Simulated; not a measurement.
# Si2Ni2Y, PBE: a self-consistent calculation at fixed positions

Program: an electronic-structure code (development build), plane waves with its own PAW datasets. The cell is disordered. It was generated, and needn't be a real material.

## Input

Lengths are in Å, energies in eV and positions fractional. Keys for the starting density, mixing and convergence are left out.

```yaml
crystal:
  lattice:
    - [4.250978, -0.42127, 0.586233]
    - [-0.597082, 4.745069, 0.037469]
    - [0.183615, -0.192118, 3.945714]
  atoms:
    - { symbol: Si, position: [0.242944, 0.027031, 0.852367] }
    - { symbol: Si, position: [0.191034, 0.288014, 0.343988] }
    - { symbol: Ni, position: [0.292785, 0.554893, 0.847307] }
    - { symbol: Ni, position: [0.772586, 0.249853, 0.862912] }
    - { symbol: "Y", position: [0.882679, 0.72955, 0.408717] }
kpoints:
  mp_grid: { grid: [4, 4, 5], shift: [0.0, 0.5, 0.0] }
magnetization:
  spin_polarized: false
scf:
  occupations: { method: fermi_dirac }
  lower_state_search: "off"
hamiltonian:
  pseudopotentials: { kind: paw }
  xc: pbe
basis:
  ecutwfc: 420
```

## Result

- Free energy: -16801.3184 eV per cell, -3360.2637 eV per atom (its zero depends on the PAW datasets)
- Energy extrapolated to zero smearing: -16801.2817 eV per cell
- Valence electrons: 55
- k-points at the start of the run: 40
- Spin: not polarised

Electrons near each atom are the smooth valence density's integral over a sphere (radii in Å: Si 1.40, Ni 1.38, Y 1.40). The spheres may overlap, only waves up to 11 Å⁻¹ are summed, and the values aren't ionic charges.

| Atom | Electrons |
|---|---|
| Si 1 | 3.90 |
| Si 2 | 3.80 |
| Ni 3 | 18.04 |
| Ni 4 | 17.76 |
| Y 5 | 9.12 |

Long-wave Fourier components of the smooth valence density, as its integral over the cell times exp(-iG·r), in electrons:

| h k l | d, Å | Re | Im |
|---|---|---|---|
| 0 1 0 | 4.667 | -14.1 | -5.50 |
| 1 0 0 | 4.138 | 4.30 | 1.16 |
| 0 0 1 | 3.885 | 12.9 | 20.1 |
| 1 -1 0 | 3.490 | -10.4 | 10.8 |
| 1 0 1 | 3.128 | -2.00 | -6.07 |
| 0 1 -1 | 2.994 | -14.6 | -1.00 |
| 0 1 1 | 2.978 | 2.62 | -19.1 |
| 1 -1 1 | 2.825 | -25.0 | -1.41 |
| 1 1 0 | 2.811 | 16.0 | 11.1 |
| 1 0 -1 | 2.607 | -5.61 | 1.94 |
| 1 1 1 | 2.419 | 9.27 | 18.9 |
| 1 -1 -1 | 2.415 | 2.01 | 21.6 |
| 0 2 0 | 2.333 | -6.16 | -8.45 |
| 1 -2 0 | 2.249 | -0.12 | -23.6 |

This state isn't known to be the ground state.
